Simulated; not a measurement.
# Se8Sr4Ge2, r2SCAN: a self-consistent calculation at fixed positions

Program: an electronic-structure code (development build), plane waves with its own PAW datasets. The cell is strained, with displaced atoms. It was generated, and needn't be a real material.

## Input

Lengths are in Å, energies in eV and positions fractional. Keys for the starting density, mixing and convergence are left out.

```yaml
crystal:
  lattice:
    - [-10.333627, -0.001789, -0.001697]
    - [-0.000306, -5.267761, 3.686145]
    - [0.001529, 5.288943, 3.716279]
  atoms:
    - { symbol: Se, position: [0.429311, 0.129073, 0.551987] }
    - { symbol: Se, position: [0.551775, 0.591512, 0.130922] }
    - { symbol: Se, position: [0.074334, 0.149063, 0.591419] }
    - { symbol: Se, position: [0.936915, 0.612864, 0.157886] }
    - { symbol: Sr, position: [0.748851, 0.359461, 0.745467] }
    - { symbol: Sr, position: [0.24907, 0.728503, 0.357728] }
    - { symbol: Se, position: [0.742871, 0.844095, 0.708089] }
    - { symbol: Se, position: [0.263153, 0.689408, 0.838022] }
    - { symbol: Ge, position: [0.7584, 0.762855, 0.32314] }
    - { symbol: Ge, position: [0.245093, 0.284591, 0.75791] }
    - { symbol: Se, position: [0.750929, 0.08468, 0.258791] }
    - { symbol: Se, position: [0.248863, 0.269332, 0.099919] }
    - { symbol: Sr, position: [0.013728, 0.988048, 0.989476] }
    - { symbol: Sr, position: [0.498081, 0.000884, 0.991613] }
kpoints:
  mp_grid: { grid: [2, 3, 3], shift: [0.5, 0.5, 0.0] }
magnetization:
  spin_polarized: false
scf:
  occupations: { method: fermi_dirac }
  lower_state_search: "off"
hamiltonian:
  pseudopotentials: { kind: paw }
  xc: r2scan
basis:
  ecutwfc: 500
```

## Result

- Free energy: -66670.9722 eV per cell, -4762.2123 eV per atom (its zero depends on the PAW datasets)
- Energy extrapolated to zero smearing: -66670.9722 eV per cell
- Valence electrons: 196
- k-points at the start of the run: 9
- Spin: not polarised

Electrons near each atom are the smooth valence density's integral over a sphere (radii in Å: Se 1.40, Sr 1.40, Ge 1.40). The spheres may overlap, only waves up to 11 Å⁻¹ are summed, and the values aren't ionic charges.

| Atom | Electrons |
|---|---|
| Se 1 | 15.10 |
| Se 2 | 15.03 |
| Se 3 | 15.33 |
| Se 4 | 15.23 |
| Sr 5 | 7.96 |
| Sr 6 | 8.01 |
| Se 7 | 15.12 |
| Se 8 | 15.12 |
| Ge 9 | 13.33 |
| Ge 10 | 13.52 |
| Se 11 | 15.26 |
| Se 12 | 15.31 |
| Sr 13 | 8.01 |
| Sr 14 | 8.02 |

Long-wave Fourier components of the smooth valence density, as the integral over the cell of the density times exp(-iG·r), in electrons:

| h k l | d, Å | Re | Im |
|---|---|---|---|
| 1 0 0 | 10.334 | -1.32 | -3.60 |
| 0 0 1 | 6.077 | 12.3 | -3.02 |
| 0 1 0 | 6.045 | 16.7 | 1.42 |
| 0 1 -1 | 5.278 | -40.7 | 1.76 |
| 1 0 -1 | 5.239 | -28.4 | -8.09 |
| 1 0 1 | 5.237 | 26.1 | -8.63 |
| 1 -1 0 | 5.218 | 31.8 | 10.7 |
| 1 1 0 | 5.217 | -31.5 | 9.68 |
| 2 0 0 | 5.167 | -41.3 | 1.37 |
| 1 1 -1 | 4.701 | -0.61 | -0.29 |
| 1 -1 1 | 4.700 | -3.23 | 3.67 |
| 2 0 -1 | 3.937 | -0.47 | 11.4 |
| 2 0 1 | 3.936 | 10.6 | -13.9 |
| 2 -1 0 | 3.928 | 6.47 | 3.31 |

This state isn't known to be the ground state.
